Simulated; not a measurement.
# Pr2Pd2K2O6, PBE: a self-consistent calculation at fixed positions

Program: an electronic-structure code (development build), plane waves with its own PAW datasets. The cell is strained, with displaced atoms. It was generated, and needn't be a real material.

## Input

Lengths are in Å, energies in eV and positions fractional. Keys for the starting density, mixing and convergence are left out.

```yaml
crystal:
  lattice:
    - [0.006737, 3.974178, 0.016687]
    - [6.716472, -1.975802, -0.039195]
    - [1.990477, -0.026773, -7.338952]
  atoms:
    - { symbol: Pr, position: [0.652195, 0.298665, 0.914729] }
    - { symbol: Pr, position: [0.360466, 0.69523, 0.083651] }
    - { symbol: Pd, position: [0.995491, 0.004105, 0.224857] }
    - { symbol: Pd, position: [0.9779, 0.975042, 0.771262] }
    - { symbol: K, position: [0.357933, 0.707914, 0.564687] }
    - { symbol: K, position: [0.651669, 0.29017, 0.435737] }
    - { symbol: O, position: [0.823595, 0.660503, 0.867056] }
    - { symbol: O, position: [0.164285, 0.335536, 0.130168] }
    - { symbol: O, position: [0.491564, 0.98412, 0.799074] }
    - { symbol: O, position: [0.500944, 0.007728, 0.199213] }
    - { symbol: O, position: [0.150015, 0.297527, 0.714761] }
    - { symbol: O, position: [0.839108, 0.701778, 0.279623] }
kpoints:
  mp_grid: { grid: [5, 3, 3], shift: [0.0, 0.0, 0.0] }
magnetization:
  spin_polarized: false
scf:
  occupations: { method: fermi_dirac }
  lower_state_search: "off"
hamiltonian:
  pseudopotentials: { kind: paw }
  xc: pbe
basis:
  ecutwfc: 420
```

## Result

- Free energy: -34302.3510 eV per cell, -2858.5293 eV per atom (its zero depends on the PAW datasets)
- Energy extrapolated to zero smearing: -34301.8918 eV per cell
- Valence electrons: 116
- k-points at the start of the run: 23
- Spin: not polarised

Electrons near each atom are the smooth valence density's integral over a sphere (radii in Å: Pr 1.40, Pd 1.40, K 1.40, O 0.95). The spheres may overlap, only waves up to 11 Å⁻¹ are summed, and the values aren't ionic charges.

| Atom | Electrons |
|---|---|
| Pr 1 | 10.36 |
| Pr 2 | 10.39 |
| Pd 3 | 17.68 |
| Pd 4 | 17.62 |
| K 5 | 7.87 |
| K 6 | 7.87 |
| O 7 | 5.62 |
| O 8 | 5.59 |
| O 9 | 5.69 |
| O 10 | 5.69 |
| O 11 | 5.59 |
| O 12 | 5.63 |

Long-wave Fourier components of the smooth valence density, as its integral over the cell times exp(-iG·r), in electrons:

| h k l | d, Å | Re | Im |
|---|---|---|---|
| 0 0 1 | 7.330 | 18.2 | 0.23 |
| 0 1 0 | 6.477 | 23.6 | 2.15 |
| 0 1 1 | 5.658 | 6.39 | 0.29 |
| 0 1 -1 | 4.317 | -0.20 | 0.48 |
| 1 0 0 | 3.805 | 11.1 | 2.96 |
| 1 -1 0 | 3.793 | 12.6 | 1.62 |
| 0 0 2 | 3.665 | -28.2 | -1.02 |
| 0 1 2 | 3.631 | -27.5 | -2.57 |
| 1 -1 -1 | 3.494 | 1.40 | 0.50 |
| 1 0 1 | 3.478 | 0.74 | 0.48 |
| 0 2 1 | 3.305 | -1.40 | -0.44 |
| 1 0 -1 | 3.284 | 3.13 | 0.40 |
| 1 -1 1 | 3.257 | 3.86 | -0.03 |
| 0 2 0 | 3.239 | 1.86 | 3.02 |

This state isn't known to be the ground state.
